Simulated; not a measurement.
# SnTl2Sb3As6, PBE: a self-consistent calculation at fixed positions

Program: an electronic-structure code (development build), plane waves with its own PAW datasets. The cell is a crystal's, with a point defect. It was generated, and needn't be a real material.

## Input

Lengths are in Å, energies in eV and positions fractional. Keys for the starting density, mixing and convergence are left out.

```yaml
crystal:
  lattice:
    - [7.082297, 0.052411, 0.109458]
    - [-3.49576, 6.173314, -0.068842]
    - [0.117389, -0.017477, 7.749439]
  atoms:
    - { symbol: Sn, position: [0.011853, 0.99735, 0.975464] }
    - { symbol: Tl, position: [0.361526, 0.694284, 0.372777] }
    - { symbol: Tl, position: [0.655297, 0.328356, 0.612052] }
    - { symbol: Sb, position: [0.328256, 0.680121, 0.910517] }
    - { symbol: Sb, position: [0.646199, 0.31351, 0.075581] }
    - { symbol: As, position: [0.223044, 0.349263, 0.792067] }
    - { symbol: As, position: [0.653869, 0.856777, 0.756716] }
    - { symbol: As, position: [0.148363, 0.805562, 0.786195] }
    - { symbol: As, position: [0.782714, 0.65305, 0.241284] }
    - { symbol: As, position: [0.33264, 0.122832, 0.245613] }
    - { symbol: As, position: [0.874972, 0.233872, 0.228456] }
    - { symbol: Sb, position: [0.082653, 0.189348, 0.499103] }
kpoints:
  mp_grid: { grid: [3, 3, 3], shift: [0.0, 0.5, 0.5] }
magnetization:
  spin_polarized: false
scf:
  occupations: { method: gaussian, width: 0.0738 }
  lower_state_search: "off"
hamiltonian:
  pseudopotentials: { kind: paw }
  xc: pbe
basis:
  ecutwfc: 420
```

## Result

- Free energy: -77494.4414 eV per cell, -6457.8701 eV per atom (its zero depends on the PAW datasets)
- Energy extrapolated to zero smearing: -77494.4309 eV per cell
- Valence electrons: 175
- k-points at the start of the run: 14
- Spin: not polarised

Electrons near each atom are the smooth valence density's integral over a sphere (radii in Å: Sn 1.40, Tl 1.40, Sb 1.40, As 1.40). The spheres may overlap, only waves up to 11 Å⁻¹ are summed, and the values aren't ionic charges.

| Atom | Electrons |
|---|---|
| Sn 1 | 12.28 |
| Tl 2 | 11.15 |
| Tl 3 | 11.13 |
| Sb 4 | 13.80 |
| Sb 5 | 13.47 |
| As 6 | 14.36 |
| As 7 | 14.06 |
| As 8 | 14.46 |
| As 9 | 13.88 |
| As 10 | 14.09 |
| As 11 | 14.11 |
| Sb 12 | 13.05 |

Long-wave Fourier components of the smooth valence density, as its integral over the cell times exp(-iG·r), in electrons:

| h k l | d, Å | Re | Im |
|---|---|---|---|
| 0 0 1 | 7.747 | 16.0 | 1.41 |
| 0 1 0 | 6.199 | 5.80 | -10.7 |
| 1 0 0 | 6.187 | 4.28 | -9.66 |
| 1 -1 0 | 6.109 | 7.45 | 4.63 |
| 1 0 1 | 4.893 | 22.2 | 0.08 |
| 1 -1 1 | 4.865 | -22.3 | -5.13 |
| 0 1 -1 | 4.852 | 24.3 | 7.32 |
| 0 1 1 | 4.829 | -17.5 | 12.0 |
| 1 0 -1 | 4.778 | -19.6 | 0.12 |
| 1 -1 -1 | 4.731 | 17.4 | -10.3 |
| 0 0 2 | 3.873 | -34.4 | 11.1 |
| 1 1 0 | 3.592 | 20.7 | -16.1 |
| 1 -2 0 | 3.546 | 19.8 | 5.64 |
| 2 -1 0 | 3.540 | 29.8 | 1.74 |

This state isn't known to be the ground state.
